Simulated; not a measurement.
# MgH3, a composed functional: a self-consistent calculation at fixed positions

Program: an electronic-structure code (development build), plane waves with its own PAW datasets. The system is an isolated atom, molecule or cluster in a periodic box.

## Input

Lengths are in Å, energies in eV and positions fractional. Keys for the starting density, mixing and convergence are left out.

```yaml
crystal:
  lattice:
    - [13.63783, 0.0, 0.0]
    - [0.0, 13.63783, 0.0]
    - [0.0, 0.0, 13.63783]
  atoms:
    - { symbol: Mg, position: [0.5, 0.5, 0.5] }
    - { symbol: H, position: [0.626372226, 0.5, 0.5] }
    - { symbol: H, position: [0.436813887, 0.609441558, 0.5] }
    - { symbol: H, position: [0.436813887, 0.390558442, 0.5] }
kpoints:
  mp_grid: { grid: [1, 1, 1], shift: [0.0, 0.0, 0.0] }
magnetization:
  spin_polarized: true
scf:
  occupations: { method: fermi_dirac }
hamiltonian:
  pseudopotentials: { kind: paw }
  xc: { exchange: pbe, correlation: pbe }
basis:
  ecutwfc: 420
```

## Result

- Free energy: -1967.5470 eV per cell, -491.8868 eV per atom (its zero depends on the PAW datasets)
- Energy extrapolated to zero smearing: -1967.4777 eV per cell
- Valence electrons: 13
- k-points at the start of the run: 1
- Spin: collinear
- Total spin moment of the cell: about -1.0 μB

Electrons near each atom are the smooth valence density's integral over a sphere (radii in Å: Mg 1.40, H 0.66). The spheres may overlap, only waves up to 11 Å⁻¹ are summed, and the values aren't ionic charges. The spin moments are the program's own, from other spheres that don't overlap.

| Atom | Electrons | Spin moment, μB |
|---|---|---|
| Mg 1 | 9.11 | -0.01 |
| H 2 | 0.60 | -0.20 |
| H 3 | 0.60 | -0.20 |
| H 4 | 0.60 | -0.20 |

Long-wave Fourier components of the smooth valence density, as its integral over the cell times exp(-iG·r), in electrons:

| h k l | d, Å | Re | Im |
|---|---|---|---|
| 0 0 1 | 13.638 | -12.7 | 0.00 |
| 0 1 0 | 13.638 | -12.2 | 0.00 |
| 1 0 0 | 13.638 | -12.2 | -0.07 |
| 0 1 1 | 9.643 | 12.0 | 0.00 |
| 0 1 -1 | 9.643 | 12.0 | 0.00 |
| 1 0 1 | 9.643 | 12.0 | 0.07 |
| 1 0 -1 | 9.643 | 12.0 | 0.07 |
| 1 1 0 | 9.643 | 11.4 | -0.13 |
| 1 -1 0 | 9.643 | 11.4 | -0.13 |
| 1 1 1 | 7.874 | -11.2 | 0.13 |
| 1 1 -1 | 7.874 | -11.2 | 0.13 |
| 1 -1 1 | 7.874 | -11.2 | 0.13 |
| 1 -1 -1 | 7.874 | -11.2 | 0.13 |
| 0 0 2 | 6.819 | 12.1 | 0.00 |

This state isn't known to be the ground state.
